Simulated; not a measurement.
# Se4Lu4, r2SCAN: a self-consistent calculation at fixed positions

Program: an electronic-structure code (development build), plane waves with its own PAW datasets. The cell is a known structure type with other elements put in, at an estimated volume, with no exact symmetry. It was generated, and needn't be a real material.

## Input

Lengths are in Å, energies in eV and positions fractional. Keys for the starting density, mixing and convergence are left out.

```yaml
crystal:
  lattice:
    - [-2.83959, -0.00238706, 2.81002006]
    - [2.83939309, -5.69553776, 2.81459725]
    - [2.9258706, 5.77724317, 2.89152855]
  atoms:
    - { symbol: Se, position: [0.011975, 0.244938, 0.75935] }
    - { symbol: Se, position: [0.993055, 0.751684, 0.273095] }
    - { symbol: Se, position: [0.501568, 0.252205, 0.23931] }
    - { symbol: Se, position: [0.494921, 0.762186, 0.772436] }
    - { symbol: Lu, position: [0.981663, 0.998392, 0.002202] }
    - { symbol: Lu, position: [0.996728, 0.501359, 0.511487] }
    - { symbol: Lu, position: [0.497165, 0.994436, 0.492052] }
    - { symbol: Lu, position: [0.517862, 0.513165, 0.002573] }
kpoints:
  mp_grid: { grid: [5, 3, 3], shift: [0.5, 0.0, 0.0] }
magnetization:
  spin_polarized: false
scf:
  occupations: { method: fermi_dirac }
  lower_state_search: "off"
hamiltonian:
  pseudopotentials: { kind: paw }
  xc: r2scan
basis:
  ecutwfc: 500
```

## Result

- Free energy: -80901.1269 eV per cell, -10112.6409 eV per atom (its zero depends on the PAW datasets)
- Energy extrapolated to zero smearing: -80901.0636 eV per cell
- Valence electrons: 164
- k-points at the start of the run: 23
- Spin: not polarised

Electrons near each atom are the smooth valence density's integral over a sphere (radii in Å: Se 1.40, Lu 1.40). The spheres may overlap, only waves up to 11 Å⁻¹ are summed, and the values aren't ionic charges.

| Atom | Electrons |
|---|---|
| Se 1 | 15.22 |
| Se 2 | 15.28 |
| Se 3 | 15.23 |
| Se 4 | 15.28 |
| Lu 5 | 22.89 |
| Lu 6 | 22.81 |
| Lu 7 | 22.85 |
| Lu 8 | 22.86 |

Long-wave Fourier components of the smooth valence density, as its integral over the cell times exp(-iG·r), in electrons:

| h k l | d, Å | Re | Im |
|---|---|---|---|
| 0 0 1 | 6.686 | 1.88 | -0.16 |
| 0 1 0 | 6.560 | 1.61 | 3.07 |
| 0 1 -1 | 5.736 | 0.11 | 0.30 |
| 0 1 1 | 4.055 | 0.27 | -1.66 |
| 1 0 0 | 3.995 | -0.05 | 3.87 |
| 0 1 -2 | 3.486 | 5.90 | -1.61 |
| 1 0 -1 | 3.443 | -5.38 | 1.49 |
| 0 2 -1 | 3.432 | -1.13 | -3.46 |
| 1 -1 0 | 3.424 | 0.60 | 1.06 |
| 1 0 1 | 3.416 | -1.53 | 6.48 |
| 1 1 0 | 3.400 | -1.60 | -2.45 |
| 0 0 2 | 3.343 | 27.0 | 4.55 |
| 0 2 0 | 3.280 | 25.8 | -0.06 |
| 1 1 -1 | 3.280 | 25.7 | -1.44 |

This state isn't known to be the ground state.
